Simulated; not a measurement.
# Pd2YbSi2, PBE: a self-consistent calculation at fixed positions

Program: an electronic-structure code (development build), plane waves with its own PAW datasets. The cell matches entry 1539165 of the Crystallography Open Database, at 0.988 times its volume per atom.

## Input

Lengths are in Å, energies in eV and positions fractional. Keys for the starting density, mixing and convergence are left out.

```yaml
crystal:
  lattice:
    - [-2.03703841, 2.03703841, 4.90781822]
    - [2.03703841, -2.03703841, 4.90781822]
    - [2.03703841, 2.03703841, -4.90781822]
  atoms:
    - { symbol: Pd, position: [0.75, 0.25, 0.5] }
    - { symbol: Pd, position: [0.25, 0.75, 0.5] }
    - { symbol: Yb, position: [0.0, 0.0, 0.0] }
    - { symbol: Si, position: [0.375, 0.375, 0.0] }
    - { symbol: Si, position: [0.625, 0.625, 0.0] }
kpoints:
  mp_grid: { grid: [5, 5, 6], shift: [0.0, 0.0, 0.0] }
magnetization:
  spin_polarized: true
scf:
  occupations: { method: cold, width: 0.109 }
hamiltonian:
  pseudopotentials: { kind: paw }
  xc: pbe
basis:
  ecutwfc: 420
```

## Result

- Free energy: -29016.2142 eV per cell, -5803.2428 eV per atom (its zero depends on the PAW datasets)
- Energy extrapolated to zero smearing: -29016.2447 eV per cell
- Valence electrons: 68
- k-points at the start of the run: 48
- Spin: collinear
- Total spin moment of the cell: about 0.1 μB

Electrons near each atom are the smooth valence density's integral over a sphere (radii in Å: Pd 1.40, Yb 1.40, Si 1.40). The spheres may overlap, only waves up to 11 Å⁻¹ are summed, and the values aren't ionic charges. The spin moments are the program's own, from other spheres that don't overlap.

| Atom | Electrons | Spin moment, μB |
|---|---|---|
| Pd 1 | 17.72 | 0.00 |
| Pd 2 | 17.72 | 0.00 |
| Yb 3 | 22.06 | 0.14 |
| Si 4 | 3.86 | 0.00 |
| Si 5 | 3.86 | 0.00 |

Long-wave Fourier components of the smooth valence density, as its integral over the cell times exp(-iG·r), in electrons:

| h k l | d, Å | Re | Im |
|---|---|---|---|
| 1 1 -1 | 4.908 | -9.88 | 0.00 |
| 0 1 0 | 3.763 | 15.9 | 0.00 |
| 0 1 -1 | 3.763 | 15.9 | 0.00 |
| 1 0 0 | 3.763 | 15.9 | 0.00 |
| 1 0 -1 | 3.763 | 15.9 | 0.00 |
| 0 0 1 | 2.881 | -4.62 | 0.00 |
| 1 -1 0 | 2.881 | -4.63 | 0.00 |
| 1 2 -2 | 2.551 | 15.6 | 0.00 |
| 1 2 -1 | 2.551 | 15.6 | 0.00 |
| 2 1 -2 | 2.551 | 15.6 | 0.00 |
| 2 1 -1 | 2.551 | 15.6 | 0.00 |
| 0 2 -1 | 2.484 | 33.9 | 0.00 |
| 1 1 0 | 2.484 | 33.9 | 0.00 |
| 1 1 -2 | 2.484 | 33.9 | 0.00 |

This state isn't known to be the ground state.
